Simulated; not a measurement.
# Mn3IrO4, r2SCAN +U: a self-consistent calculation at fixed positions

Program: an electronic-structure code (development build), plane waves with its own PAW datasets. The cell is a known structure type with other elements put in, at an estimated volume. It was generated, and needn't be a real material.

## Input

Lengths are in Å, energies in eV and positions fractional. Keys for the starting density, mixing and convergence are left out.

```yaml
crystal:
  lattice:
    - [0.0, 4.61337241, 0.0]
    - [4.61337241, 0.0, 0.0]
    - [2.3066862, 2.3066862, -4.50594753]
  atoms:
    - { symbol: Mn, position: [0.5, 0.5, 0.0] }
    - { symbol: Ir, position: [0.0, 0.0, 0.0] }
    - { symbol: Mn, position: [0.25, 0.75, 0.5] }
    - { symbol: Mn, position: [0.75, 0.25, 0.5] }
    - { symbol: O, position: [0.0989, 0.7005, 0.2006] }
    - { symbol: O, position: [0.2995, 0.2995, 0.7994] }
    - { symbol: O, position: [0.7005, 0.0989, 0.2006] }
    - { symbol: O, position: [0.9011, 0.9011, 0.7994] }
kpoints:
  mp_grid: { grid: [5, 5, 4], shift: [0.0, 0.0, 0.5] }
magnetization:
  spin_polarized: true
scf:
  occupations: { method: fermi_dirac }
hamiltonian:
  pseudopotentials: { kind: paw }
  xc: r2scan
  hubbard:
    projectors: all-electron-ortho-atomic
    sites:
      - { species: Ir, l: d, u: 3.52, j: 0.4 }
      - { species: Mn, l: d, u: 4.66, j: 0.73 }
basis:
  ecutwfc: 500
```

## Result

- Free energy: -25914.1360 eV per cell, -3239.2670 eV per atom (its zero depends on the PAW datasets)
- Energy extrapolated to zero smearing: -25914.0930 eV per cell
- Valence electrons: 86
- k-points at the start of the run: 50 (the crystal's symmetry wasn't imposed)
- Spin: collinear
- Total spin moment of the cell: about 13.4 μB

Electrons near each atom are the smooth valence density's integral over a sphere (radii in Å: Mn 1.40, Ir 1.40, O 0.95). The spheres may overlap, only waves up to 11 Å⁻¹ are summed, and the values aren't ionic charges. The spin moments are the program's own, from other spheres that don't overlap.

| Atom | Electrons | Spin moment, μB |
|---|---|---|
| Mn 1 | 14.15 | 4.07 |
| Ir 2 | 20.51 | -0.05 |
| Mn 3 | 14.17 | 4.06 |
| Mn 4 | 14.17 | 4.06 |
| O 5 | 6.21 | 0.03 |
| O 6 | 6.21 | 0.03 |
| O 7 | 6.21 | 0.03 |
| O 8 | 6.21 | 0.03 |

Long-wave Fourier components of the smooth valence density, as its integral over the cell times exp(-iG·r), in electrons:

| h k l | d, Å | Re | Im |
|---|---|---|---|
| 0 0 1 | 4.506 | 6.90 | 0.00 |
| 0 1 0 | 4.107 | 5.48 | 0.00 |
| 1 0 0 | 4.107 | 5.48 | 0.00 |
| 0 1 1 | 4.107 | 5.48 | 0.00 |
| 1 0 1 | 4.107 | 5.48 | 0.00 |
| 1 1 1 | 3.262 | 1.62 | 0.00 |
| 1 -1 0 | 3.262 | 1.62 | 0.00 |
| 1 1 0 | 2.642 | 37.7 | 14.0 |
| 1 -1 1 | 2.642 | 37.7 | 14.0 |
| 1 -1 -1 | 2.642 | 37.7 | -14.0 |
| 1 1 2 | 2.642 | 37.7 | -14.0 |
| 0 1 -1 | 2.517 | -2.57 | 0.00 |
| 1 0 -1 | 2.517 | -2.57 | 0.00 |
| 0 1 2 | 2.517 | -2.57 | 0.00 |

This state isn't known to be the ground state.
